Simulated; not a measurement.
# K2Nb2Se8Ag4, r2SCAN: a self-consistent calculation at fixed positions

Program: an electronic-structure code (development build), plane waves with its own PAW datasets. The cell is strained, with displaced atoms. It was generated, and needn't be a real material.

## Input

Lengths are in Å, energies in eV and positions fractional. Keys for the starting density, mixing and convergence are left out.

```yaml
crystal:
  lattice:
    - [-7.534298, -0.000346, 0.001031]
    - [-0.000758, 0.000466, 5.542921]
    - [4.6e-05, 9.256764, 2.77224]
  atoms:
    - { symbol: K, position: [0.786633, 0.435086, 0.376233] }
    - { symbol: K, position: [0.218213, 0.823283, 0.634917] }
    - { symbol: Nb, position: [0.734102, 0.9872, 0.771557] }
    - { symbol: Nb, position: [0.258514, 0.773007, 0.21503] }
    - { symbol: Se, position: [0.773284, 0.624278, 0.007251] }
    - { symbol: Se, position: [0.252839, 0.63191, 0.015918] }
    - { symbol: Ag, position: [0.754381, 0.468065, 0.791078] }
    - { symbol: Ag, position: [0.262352, 0.254893, 0.222818] }
    - { symbol: Se, position: [0.029818, 0.230122, 0.777828] }
    - { symbol: Se, position: [0.980549, 0.028802, 0.211319] }
    - { symbol: Se, position: [0.495728, 0.264854, 0.792828] }
    - { symbol: Se, position: [0.504132, 0.026709, 0.222683] }
    - { symbol: Ag, position: [0.001802, 0.935377, 0.998111] }
    - { symbol: Ag, position: [0.513268, 0.87675, 0.002947] }
    - { symbol: Se, position: [0.760744, 0.871723, 0.571387] }
    - { symbol: Se, position: [0.266291, 0.424304, 0.450309] }
kpoints:
  mp_grid: { grid: [3, 4, 2], shift: [0.0, 0.5, 0.0] }
magnetization:
  spin_polarized: false
scf:
  occupations: { method: fermi_dirac }
  lower_state_search: "off"
hamiltonian:
  pseudopotentials: { kind: paw }
  xc: r2scan
basis:
  ecutwfc: 500
```

## Result

- Free energy: -86459.8917 eV per cell, -5403.7432 eV per atom (its zero depends on the PAW datasets)
- Energy extrapolated to zero smearing: -86459.8913 eV per cell
- Valence electrons: 248
- k-points at the start of the run: 12
- Spin: not polarised

Electrons near each atom are the smooth valence density's integral over a sphere (radii in Å: K 1.40, Nb 1.40, Se 1.40, Ag 1.40). The spheres may overlap, only waves up to 11 Å⁻¹ are summed, and the values aren't ionic charges.

| Atom | Electrons |
|---|---|
| K 1 | 7.81 |
| K 2 | 7.82 |
| Nb 3 | 11.70 |
| Nb 4 | 11.75 |
| Se 5 | 15.34 |
| Se 6 | 15.55 |
| Ag 7 | 18.54 |
| Ag 8 | 18.59 |
| Se 9 | 15.28 |
| Se 10 | 15.36 |
| Se 11 | 15.40 |
| Se 12 | 15.50 |
| Ag 13 | 18.69 |
| Ag 14 | 18.55 |
| Se 15 | 15.34 |
| Se 16 | 15.07 |

Long-wave Fourier components of the smooth valence density, as its integral over the cell times exp(-iG·r), in electrons:

| h k l | d, Å | Re | Im |
|---|---|---|---|
| 0 0 1 | 9.257 | 51.8 | -0.29 |
| 1 0 0 | 7.534 | 1.85 | 0.09 |
| 1 0 -1 | 5.844 | 49.0 | -0.82 |
| 1 0 1 | 5.843 | -50.0 | 4.87 |
| 0 1 1 | 5.310 | 23.3 | 7.81 |
| 0 1 0 | 5.310 | 24.4 | 3.85 |
| 0 0 2 | 4.628 | -18.4 | -5.00 |
| 1 1 1 | 4.341 | 14.3 | -10.6 |
| 1 1 0 | 4.341 | -9.55 | 6.36 |
| 1 -1 -1 | 4.340 | -11.8 | -9.87 |
| 1 -1 0 | 4.340 | 18.3 | 8.40 |
| 0 1 2 | 4.124 | 13.5 | 34.9 |
| 0 1 -1 | 4.123 | 8.53 | 38.2 |
| 1 0 -2 | 3.944 | 15.3 | 4.74 |

This state isn't known to be the ground state.
